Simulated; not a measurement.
# PtCdC6N6, a composed functional: a self-consistent calculation at fixed positions

Program: an electronic-structure code (development build), plane waves with its own PAW datasets. The cell is strained, with displaced atoms. It was generated, and needn't be a real material.

## Input

Lengths are in Å, energies in eV and positions fractional. Keys for the starting density, mixing and convergence are left out.

```yaml
crystal:
  lattice:
    - [0.00405103, 5.66520347, 5.52575198]
    - [5.4949824, 0.25651557, 5.27328744]
    - [5.75419791, 5.67195444, -0.00269994]
  atoms:
    - { symbol: Pt, position: [0.99412471, 0.00198057, 0.00222903] }
    - { symbol: Cd, position: [0.50609439, 0.50693171, 0.49773438] }
    - { symbol: C, position: [0.82866598, 0.16706932, 0.18158467] }
    - { symbol: C, position: [0.17309018, 0.81664305, 0.19047262] }
    - { symbol: C, position: [0.192593, 0.8115691, 0.81043904] }
    - { symbol: C, position: [0.82397511, 0.18414188, 0.81766669] }
    - { symbol: C, position: [0.18450458, 0.1876951, 0.80968151] }
    - { symbol: C, position: [0.79825565, 0.82065762, 0.19039713] }
    - { symbol: "N", position: [0.71804864, 0.27280097, 0.28956106] }
    - { symbol: "N", position: [0.28502219, 0.71892842, 0.28041026] }
    - { symbol: "N", position: [0.30339829, 0.70460471, 0.71125213] }
    - { symbol: "N", position: [0.70784391, 0.28277281, 0.70959222] }
    - { symbol: "N", position: [0.27501741, 0.2898736, 0.71437037] }
    - { symbol: "N", position: [0.72050008, 0.70275241, 0.28671156] }
kpoints:
  mp_grid: { grid: [3, 3, 3], shift: [0.0, 0.5, 0.5] }
magnetization:
  spin_polarized: false
scf:
  occupations: { method: fermi_dirac }
  lower_state_search: "off"
hamiltonian:
  pseudopotentials: { kind: paw }
  xc: { exchange: r2scan, correlation: pbe }
basis:
  ecutwfc: 500
```

## Result

- Free energy: -24614.9034 eV per cell, -1758.2074 eV per atom (its zero depends on the PAW datasets)
- Energy extrapolated to zero smearing: -24614.9034 eV per cell
- Valence electrons: 92
- k-points at the start of the run: 14
- Spin: not polarised

Electrons near each atom are the smooth valence density's integral over a sphere (radii in Å: Pt 1.40, Cd 1.40, C 1.06, N 1.02). The spheres may overlap, only waves up to 11 Å⁻¹ are summed, and the values aren't ionic charges.

| Atom | Electrons |
|---|---|
| Pt 1 | 17.76 |
| Cd 2 | 18.56 |
| C 3 | 4.57 |
| C 4 | 4.82 |
| C 5 | 4.59 |
| C 6 | 4.36 |
| C 7 | 5.19 |
| C 8 | 5.09 |
| N 9 | 5.20 |
| N 10 | 5.41 |
| N 11 | 5.33 |
| N 12 | 5.11 |
| N 13 | 5.65 |
| N 14 | 5.63 |

Long-wave Fourier components of the smooth valence density, as its integral over the cell times exp(-iG·r), in electrons:

| h k l | d, Å | Re | Im |
|---|---|---|---|
| 1 0 0 | 6.468 | 0.03 | 1.30 |
| 1 1 1 | 6.466 | 0.33 | 1.24 |
| 0 0 1 | 6.466 | -0.60 | -0.52 |
| 0 1 0 | 6.077 | 0.06 | 0.50 |
| 0 1 1 | 5.613 | 51.5 | -1.79 |
| 1 0 1 | 5.531 | 51.3 | -0.90 |
| 1 1 0 | 5.392 | 50.4 | -1.23 |
| 1 1 2 | 4.039 | 20.7 | -1.07 |
| 1 0 -1 | 3.985 | 19.9 | 0.42 |
| 2 1 1 | 3.956 | 20.2 | -2.95 |
| 1 -1 0 | 3.847 | 20.6 | 2.28 |
| 1 2 1 | 3.799 | 19.9 | -2.74 |
| 0 1 -1 | 3.773 | 19.5 | 0.04 |
| 0 1 2 | 3.445 | -2.07 | -0.84 |

This state isn't known to be the ground state.
